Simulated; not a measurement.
# I3CsGe, r2SCAN: a self-consistent calculation at fixed positions

Program: an electronic-structure code (development build), plane waves with its own PAW datasets. The cell is a known structure type with other elements put in, at an estimated volume, with no exact symmetry. It was generated, and needn't be a real material.

## Input

Lengths are in Å, energies in eV and positions fractional. Keys for the starting density, mixing and convergence are left out.

```yaml
crystal:
  lattice:
    - [4.18718145, 2.45763306, 3.41459114]
    - [-4.27847495, 2.52324845, 3.47770349]
    - [0.01117815, -4.88906174, 3.38349707]
  atoms:
    - { symbol: I, position: [0.475029, 0.976542, 0.476881] }
    - { symbol: I, position: [0.471349, 0.532294, 0.039763] }
    - { symbol: I, position: [0.003926, 0.463573, 0.561753] }
    - { symbol: Cs, position: [0.061704, 0.999787, 0.945905] }
    - { symbol: Ge, position: [0.518403, 0.586795, 0.5759] }
kpoints:
  mp_grid: { grid: [3, 3, 3], shift: [0.0, 0.5, 0.0] }
magnetization:
  spin_polarized: false
scf:
  occupations: { method: fermi_dirac }
  lower_state_search: "off"
hamiltonian:
  pseudopotentials: { kind: paw }
  xc: r2scan
basis:
  ecutwfc: 500
```

## Result

- Free energy: -32576.9859 eV per cell, -6515.3972 eV per atom (its zero depends on the PAW datasets)
- Energy extrapolated to zero smearing: -32576.9859 eV per cell
- Valence electrons: 74
- k-points at the start of the run: 14
- Spin: not polarised

Electrons near each atom are the smooth valence density's integral over a sphere (radii in Å: I 1.40, Cs 1.40, Ge 1.40). The spheres may overlap, only waves up to 11 Å⁻¹ are summed, and the values aren't ionic charges.

| Atom | Electrons |
|---|---|
| I 1 | 15.19 |
| I 2 | 15.10 |
| I 3 | 15.10 |
| Cs 4 | 6.68 |
| Ge 5 | 12.68 |

Long-wave Fourier components of the smooth valence density, as its integral over the cell times exp(-iG·r), in electrons:

| h k l | d, Å | Re | Im |
|---|---|---|---|
| 0 1 0 | 6.063 | -18.4 | 8.20 |
| 0 0 1 | 5.944 | -18.7 | 7.65 |
| 1 0 0 | 5.935 | -20.5 | -6.31 |
| 0 1 -1 | 4.281 | 0.59 | 4.40 |
| 1 1 0 | 4.250 | 1.47 | -15.5 |
| 1 -1 0 | 4.232 | 1.33 | 10.6 |
| 1 0 -1 | 4.225 | 3.25 | -9.09 |
| 0 1 1 | 4.209 | -0.60 | -7.97 |
| 1 0 1 | 4.176 | 1.87 | 3.31 |
| 1 1 -1 | 3.491 | 24.6 | 10.0 |
| 1 -1 1 | 3.453 | 25.0 | -3.23 |
| 1 -1 -1 | 3.442 | 27.9 | -3.96 |
| 1 1 1 | 3.425 | 31.4 | 8.91 |
| 0 2 0 | 3.031 | 35.8 | -5.01 |

This state isn't known to be the ground state.
